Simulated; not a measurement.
# Sr2Bi2Au2, PBEsol: a self-consistent calculation at fixed positions

Program: an electronic-structure code (development build), plane waves with its own PAW datasets. The cell is a crystal's, with a point defect. It was generated, and needn't be a real material.

## Input

Lengths are in Å, energies in eV and positions fractional. Keys for the starting density, mixing and convergence are left out.

```yaml
crystal:
  lattice:
    - [2.428824, 4.126894, 0.116972]
    - [-2.458326, 4.143927, 0.078237]
    - [0.070095, 0.203949, 8.501488]
  atoms:
    - { symbol: Sr, position: [0.324447, 0.339178, 0.253369] }
    - { symbol: Sr, position: [0.660642, 0.688736, 0.749272] }
    - { symbol: Bi, position: [0.986665, 0.020299, 0.992731] }
    - { symbol: Au, position: [0.996006, 0.001182, 0.493843] }
    - { symbol: Bi, position: [0.338945, 0.345692, 0.75015] }
    - { symbol: Au, position: [0.670377, 0.679333, 0.250615] }
kpoints:
  mp_grid: { grid: [4, 4, 2], shift: [0.5, 0.0, 0.5] }
magnetization:
  spin_polarized: false
scf:
  occupations: { method: cold, width: 0.0466 }
  lower_state_search: "off"
hamiltonian:
  pseudopotentials: { kind: paw }
  xc: pbesol
basis:
  ecutwfc: 420
```

## Result

- Free energy: -57482.4419 eV per cell, -9580.4070 eV per atom (its zero depends on the PAW datasets)
- Energy extrapolated to zero smearing: -57482.4419 eV per cell
- Valence electrons: 88
- k-points at the start of the run: 16
- Spin: not polarised

Electrons near each atom are the smooth valence density's integral over a sphere (radii in Å: Sr 1.40, Bi 1.40, Au 1.40). The spheres may overlap, only waves up to 11 Å⁻¹ are summed, and the values aren't ionic charges.

| Atom | Electrons |
|---|---|
| Sr 1 | 8.17 |
| Sr 2 | 8.31 |
| Bi 3 | 12.81 |
| Au 4 | 17.68 |
| Bi 5 | 13.04 |
| Au 6 | 17.85 |

Long-wave Fourier components of the smooth valence density, as the integral over the cell of the density times exp(-iG·r), in electrons:

| h k l | d, Å | Re | Im |
|---|---|---|---|
| 0 0 1 | 8.493 | -4.47 | -4.22 |
| 0 0 2 | 4.247 | -13.0 | 2.48 |
| 0 1 0 | 4.220 | 7.13 | 3.74 |
| 1 0 0 | 4.192 | 6.27 | 5.01 |
| 1 1 0 | 4.132 | 5.38 | -2.25 |
| 1 0 1 | 3.818 | 6.24 | 1.43 |
| 0 1 1 | 3.795 | 6.18 | 0.16 |
| 1 1 1 | 3.787 | -14.5 | 3.05 |
| 0 1 -1 | 3.764 | -14.5 | -2.37 |
| 1 0 -1 | 3.703 | -14.3 | -0.45 |
| 1 1 -1 | 3.648 | 6.29 | -4.42 |
| 1 0 2 | 3.042 | 34.4 | -0.91 |
| 1 1 2 | 3.035 | 34.9 | 3.37 |
| 0 1 2 | 3.009 | 33.5 | -4.04 |

This state isn't known to be the ground state.
